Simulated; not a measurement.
# Cr2Cl4, r2SCAN with spin-orbit coupling: a self-consistent calculation at fixed positions

Program: an electronic-structure code (development build), plane waves with its own PAW datasets. The cell matches entry 9009085 of the Crystallography Open Database, at 0.985 times its volume per atom.

## Input

Lengths are in Å, energies in eV and positions fractional. Keys for the starting density, mixing and convergence are left out.

```yaml
crystal:
  lattice:
    - [5.94326, 0.0, 0.0]
    - [0.0, 6.589915, 0.0]
    - [0.0, 0.0, 3.470052]
  atoms:
    - { symbol: Cr, position: [0.0, 0.0, 0.0], spin: 3, spin_axis: [1.0, 0.0, 0.0] }
    - { symbol: Cr, position: [0.5, 0.5, 0.5], spin: 3, spin_axis: [1.0, 0.0, 0.0] }
    - { symbol: Cl, position: [0.278, 0.362, 0.0] }
    - { symbol: Cl, position: [0.722, 0.638, 0.0] }
    - { symbol: Cl, position: [0.778, 0.138, 0.5] }
    - { symbol: Cl, position: [0.222, 0.862, 0.5] }
kpoints:
  mp_grid: { grid: [3, 3, 5], shift: [0.5, 0.5, 0.5] }
magnetization:
  noncollinear: true
  spin_orbit: true
scf:
  occupations: { method: gaussian, width: 0.0973 }
hamiltonian:
  pseudopotentials: { kind: paw_fr }
  xc: r2scan
basis:
  ecutwfc: 500
```

## Result

- Free energy: -11104.4476 eV per cell, -1850.7413 eV per atom (its zero depends on the PAW datasets)
- Energy extrapolated to zero smearing: -11104.4476 eV per cell
- Valence electrons: 56
- k-points at the start of the run: 12
- Spin: spinor wavefunctions
- Total spin moment of the cell: about (8.0, 0.0, 0.0) μB

Electrons near each atom are the smooth valence density's integral over a sphere (radii in Å: Cr 1.40, Cl 1.28). The spheres may overlap, only waves up to 11 Å⁻¹ are summed, and the values aren't ionic charges. The spin moments are the program's own, under a smooth weight round each atom that overlaps its neighbours', so an atom can show some of a neighbour's spin and they needn't add up to the total.

| Atom | Electrons | Spin moment (x, y, z), μB |
|---|---|---|
| Cr 1 | 13.12 | 3.37, 0.00, 0.00 |
| Cr 2 | 13.12 | 3.37, 0.00, 0.00 |
| Cl 3 | 6.31 | 0.08, 0.00, 0.00 |
| Cl 4 | 6.31 | 0.08, 0.00, 0.00 |
| Cl 5 | 6.31 | 0.08, 0.00, 0.00 |
| Cl 6 | 6.31 | 0.08, 0.00, 0.00 |

Long-wave Fourier components of the smooth valence density, as its integral over the cell times exp(-iG·r), in electrons:

| h k l | d, Å | Re | Im |
|---|---|---|---|
| 1 1 0 | 4.413 | 24.7 | 0.00 |
| 1 -1 0 | 4.413 | 24.7 | 0.00 |
| 0 2 0 | 3.295 | 17.3 | 0.00 |
| 0 1 1 | 3.070 | 9.54 | 0.00 |
| 0 1 -1 | 3.070 | 9.54 | 0.00 |
| 1 0 1 | 2.997 | 16.2 | 0.00 |
| 1 0 -1 | 2.997 | 16.2 | 0.00 |
| 2 0 0 | 2.972 | 5.76 | 0.00 |
| 1 2 0 | 2.882 | 12.8 | 0.00 |
| 1 -2 0 | 2.882 | -12.8 | 0.00 |
| 1 1 1 | 2.728 | -9.10 | 0.00 |
| 1 1 -1 | 2.728 | -9.10 | 0.00 |
| 1 -1 1 | 2.728 | 9.10 | 0.00 |
| 1 -1 -1 | 2.728 | 9.10 | 0.00 |

This state isn't known to be the ground state.
